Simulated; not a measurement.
# O8Cs4W2, LDA: a self-consistent calculation at fixed positions

Program: an electronic-structure code (development build), plane waves with its own PAW datasets. The cell is a known structure type with other elements put in, at an estimated volume. It was generated, and needn't be a real material.

## Input

Lengths are in Å, energies in eV and positions fractional. Keys for the starting density, mixing and convergence are left out.

```yaml
crystal:
  lattice:
    - [0.0, 6.464505, 0.0]
    - [6.603875, -3.232253, 0.0]
    - [3.51847, 0.0, -7.271833]
  atoms:
    - { symbol: O, position: [0.084, 0.168, 0.649] }
    - { symbol: O, position: [0.916, 0.832, 0.351] }
    - { symbol: Cs, position: [0.517, 0.034, 0.757] }
    - { symbol: Cs, position: [0.483, 0.966, 0.243] }
    - { symbol: O, position: [0.38, 0.282, 0.926] }
    - { symbol: O, position: [0.098, 0.718, 0.074] }
    - { symbol: O, position: [0.62, 0.718, 0.074] }
    - { symbol: O, position: [0.902, 0.282, 0.926] }
    - { symbol: O, position: [0.336, 0.672, 0.623] }
    - { symbol: O, position: [0.664, 0.328, 0.377] }
    - { symbol: W, position: [0.175, 0.35, 0.773] }
    - { symbol: W, position: [0.825, 0.65, 0.227] }
    - { symbol: Cs, position: [0.846, 0.692, 0.738] }
    - { symbol: Cs, position: [0.154, 0.308, 0.262] }
kpoints:
  mp_grid: { grid: [3, 3, 3], shift: [0.0, 0.0, 0.5] }
magnetization:
  spin_polarized: false
scf:
  occupations: { method: fermi_dirac, width: 0.0238 }
  lower_state_search: "off"
hamiltonian:
  pseudopotentials: { kind: paw }
  xc: lda
basis:
  ecutwfc: 420
```

## Result

- Free energy: -46729.2813 eV per cell, -3337.8058 eV per atom (its zero depends on the PAW datasets)
- Energy extrapolated to zero smearing: -46729.2813 eV per cell
- Valence electrons: 112
- k-points at the start of the run: 10
- Spin: not polarised

Electrons near each atom are the smooth valence density's integral over a sphere (radii in Å: O 0.95, Cs 1.40, W 1.40). The spheres may overlap, only waves up to 11 Å⁻¹ are summed, and the values aren't ionic charges.

| Atom | Electrons |
|---|---|
| O 1 | 5.61 |
| O 2 | 5.61 |
| Cs 3 | 6.70 |
| Cs 4 | 6.70 |
| O 5 | 5.57 |
| O 6 | 5.57 |
| O 7 | 5.57 |
| O 8 | 5.57 |
| O 9 | 5.56 |
| O 10 | 5.56 |
| W 11 | 13.03 |
| W 12 | 13.03 |
| Cs 13 | 6.70 |
| Cs 14 | 6.70 |

Long-wave Fourier components of the smooth valence density, as its integral over the cell times exp(-iG·r), in electrons:

| h k l | d, Å | Re | Im |
|---|---|---|---|
| 0 0 1 | 7.272 | 8.67 | 0.00 |
| 0 1 1 | 6.079 | 15.1 | 0.00 |
| 0 1 0 | 5.945 | -9.39 | 0.00 |
| 1 0 0 | 5.679 | 9.54 | 0.00 |
| 1 -1 0 | 5.679 | 9.54 | 0.00 |
| 1 0 1 | 5.010 | 18.9 | 0.00 |
| 1 -1 -1 | 5.010 | 18.9 | 0.00 |
| 1 0 -1 | 4.083 | -18.7 | 0.00 |
| 1 -1 1 | 4.083 | -18.7 | 0.00 |
| 0 1 2 | 3.964 | 22.9 | 0.00 |
| 0 1 -1 | 3.853 | -21.7 | 0.00 |
| 0 0 2 | 3.636 | -23.7 | 0.00 |
| 1 1 1 | 3.621 | -8.87 | 0.00 |
| 1 -2 -1 | 3.621 | -8.87 | 0.00 |

This state isn't known to be the ground state.
